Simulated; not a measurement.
# Cu6P2, PBEsol: a self-consistent calculation at fixed positions

Program: an electronic-structure code (development build), plane waves with its own PAW datasets. The cell is strained, with displaced atoms. It was generated, and needn't be a real material.

## Input

Lengths are in Å, energies in eV and positions fractional. Keys for the starting density, mixing and convergence are left out.

```yaml
crystal:
  lattice:
    - [4.149314, 0.012466, -0.022443]
    - [-2.063861, 3.613889, -0.002492]
    - [-0.039412, -0.027809, 7.320334]
  atoms:
    - { symbol: Cu, position: [0.983492, 0.969981, 0.191922] }
    - { symbol: Cu, position: [0.994863, 0.026351, 0.798946] }
    - { symbol: P, position: [0.362086, 0.670222, 0.272548] }
    - { symbol: P, position: [0.666351, 0.329774, 0.715536] }
    - { symbol: Cu, position: [0.36031, 0.675232, 0.574937] }
    - { symbol: Cu, position: [0.639653, 0.315121, 0.432] }
    - { symbol: Cu, position: [0.323977, 0.631087, 0.946019] }
    - { symbol: Cu, position: [0.649358, 0.34157, 0.018636] }
kpoints:
  mp_grid: { grid: [5, 5, 3], shift: [0.5, 0.0, 0.5] }
magnetization:
  spin_polarized: false
scf:
  occupations: { method: fermi_dirac }
  lower_state_search: "off"
hamiltonian:
  pseudopotentials: { kind: paw }
  xc: pbesol
basis:
  ecutwfc: 420
```

## Result

- Free energy: -41011.8218 eV per cell, -5126.4777 eV per atom (its zero depends on the PAW datasets)
- Energy extrapolated to zero smearing: -41011.7977 eV per cell
- Valence electrons: 124
- k-points at the start of the run: 38
- Spin: not polarised

Electrons near each atom are the smooth valence density's integral over a sphere (radii in Å: Cu 1.40, P 1.39). The spheres may overlap, only waves up to 11 Å⁻¹ are summed, and the values aren't ionic charges.

| Atom | Electrons |
|---|---|
| Cu 1 | 18.57 |
| Cu 2 | 18.59 |
| P 3 | 4.74 |
| P 4 | 4.97 |
| Cu 5 | 18.70 |
| Cu 6 | 18.79 |
| Cu 7 | 18.75 |
| Cu 8 | 18.75 |

Long-wave Fourier components of the smooth valence density, as its integral over the cell times exp(-iG·r), in electrons:

| h k l | d, Å | Re | Im |
|---|---|---|---|
| 0 0 1 | 7.320 | 12.8 | 4.88 |
| 0 0 2 | 3.660 | 18.0 | 3.62 |
| 0 1 0 | 3.620 | -3.99 | -1.69 |
| 1 0 0 | 3.609 | -7.83 | 1.01 |
| 1 -1 0 | 3.591 | 4.54 | 2.39 |
| 0 1 -1 | 3.255 | 12.2 | 1.59 |
| 1 0 -1 | 3.254 | -1.18 | 0.63 |
| 0 1 1 | 3.235 | -4.51 | -3.85 |
| 1 -1 -1 | 3.231 | 29.9 | 1.08 |
| 1 0 1 | 3.220 | 26.0 | -1.25 |
| 1 -1 1 | 3.217 | -7.18 | -1.50 |
| 1 0 -2 | 2.587 | -38.2 | 3.04 |
| 0 1 -2 | 2.583 | -53.6 | -0.24 |
| 1 -1 -2 | 2.570 | -40.4 | -1.23 |

This state isn't known to be the ground state.
